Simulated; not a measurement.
# Mo6S8Sn, PBE: a self-consistent calculation at fixed positions

Program: an electronic-structure code (development build), plane waves with its own PAW datasets. The cell matches entry 1529546 of the Crystallography Open Database, at 1.025 times its volume per atom.

## Input

Lengths are in Å, energies in eV and positions fractional. Keys for the starting density, mixing and convergence are left out.

```yaml
crystal:
  lattice:
    - [6.568206, 0.0, 0.0]
    - [0.045851, 6.568045, 0.0]
    - [0.045851, 0.045539, 6.567884]
  atoms:
    - { symbol: Mo, position: [0.2248, 0.5605, 0.4152] }
    - { symbol: Mo, position: [0.4152, 0.2248, 0.5605] }
    - { symbol: Mo, position: [0.5605, 0.4152, 0.2248] }
    - { symbol: Mo, position: [0.7752, 0.4395, 0.5848] }
    - { symbol: Mo, position: [0.5848, 0.7752, 0.4395] }
    - { symbol: Mo, position: [0.4395, 0.5848, 0.7752] }
    - { symbol: S, position: [0.7429, 0.1299, 0.3795] }
    - { symbol: S, position: [0.3795, 0.7429, 0.1299] }
    - { symbol: S, position: [0.1299, 0.3795, 0.7429] }
    - { symbol: S, position: [0.2571, 0.8701, 0.6205] }
    - { symbol: S, position: [0.6205, 0.2571, 0.8701] }
    - { symbol: S, position: [0.8701, 0.6205, 0.2571] }
    - { symbol: Sn, position: [0.0, 0.0, 0.0] }
    - { symbol: S, position: [0.2424, 0.2424, 0.2424] }
    - { symbol: S, position: [0.7576, 0.7576, 0.7576] }
kpoints:
  mp_grid: { grid: [3, 3, 3], shift: [0.0, 0.0, 0.0] }
magnetization:
  spin_polarized: false
scf:
  occupations: { method: fermi_dirac }
  lower_state_search: "off"
hamiltonian:
  pseudopotentials: { kind: paw }
  xc: pbe
basis:
  ecutwfc: 420
```

## Result

- Free energy: -42986.9579 eV per cell, -2865.7972 eV per atom (its zero depends on the PAW datasets)
- Energy extrapolated to zero smearing: -42986.8129 eV per cell
- Valence electrons: 146
- k-points at the start of the run: 6
- Spin: not polarised

Electrons near each atom are the smooth valence density's integral over a sphere (radii in Å: Mo 1.40, S 1.32, Sn 1.40). The spheres may overlap, only waves up to 11 Å⁻¹ are summed, and the values aren't ionic charges.

| Atom | Electrons |
|---|---|
| Mo 1 | 12.93 |
| Mo 2 | 12.93 |
| Mo 3 | 12.93 |
| Mo 4 | 12.93 |
| Mo 5 | 12.93 |
| Mo 6 | 12.93 |
| S 7 | 5.50 |
| S 8 | 5.50 |
| S 9 | 5.50 |
| S 10 | 5.50 |
| S 11 | 5.50 |
| S 12 | 5.50 |
| Sn 13 | 11.94 |
| S 14 | 5.58 |
| S 15 | 5.58 |

Long-wave Fourier components of the smooth valence density, as its integral over the cell times exp(-iG·r), in electrons:

| h k l | d, Å | Re | Im |
|---|---|---|---|
| 1 0 0 | 6.568 | -28.1 | 0.00 |
| 0 0 1 | 6.568 | -28.1 | 0.00 |
| 0 1 0 | 6.568 | -28.1 | 0.00 |
| 1 0 1 | 4.660 | 18.0 | 0.00 |
| 1 1 0 | 4.660 | 18.0 | 0.00 |
| 0 1 1 | 4.660 | 18.0 | 0.00 |
| 1 0 -1 | 4.628 | 17.3 | 0.00 |
| 0 1 -1 | 4.628 | 17.3 | 0.00 |
| 1 -1 0 | 4.628 | 17.3 | 0.00 |
| 1 1 1 | 3.818 | 25.3 | 0.00 |
| 1 1 -1 | 3.783 | 14.0 | 0.00 |
| 1 -1 1 | 3.783 | 14.0 | 0.00 |
| 1 -1 -1 | 3.783 | 14.0 | 0.00 |
| 2 0 0 | 3.284 | 1.03 | 0.00 |

This state isn't known to be the ground state.
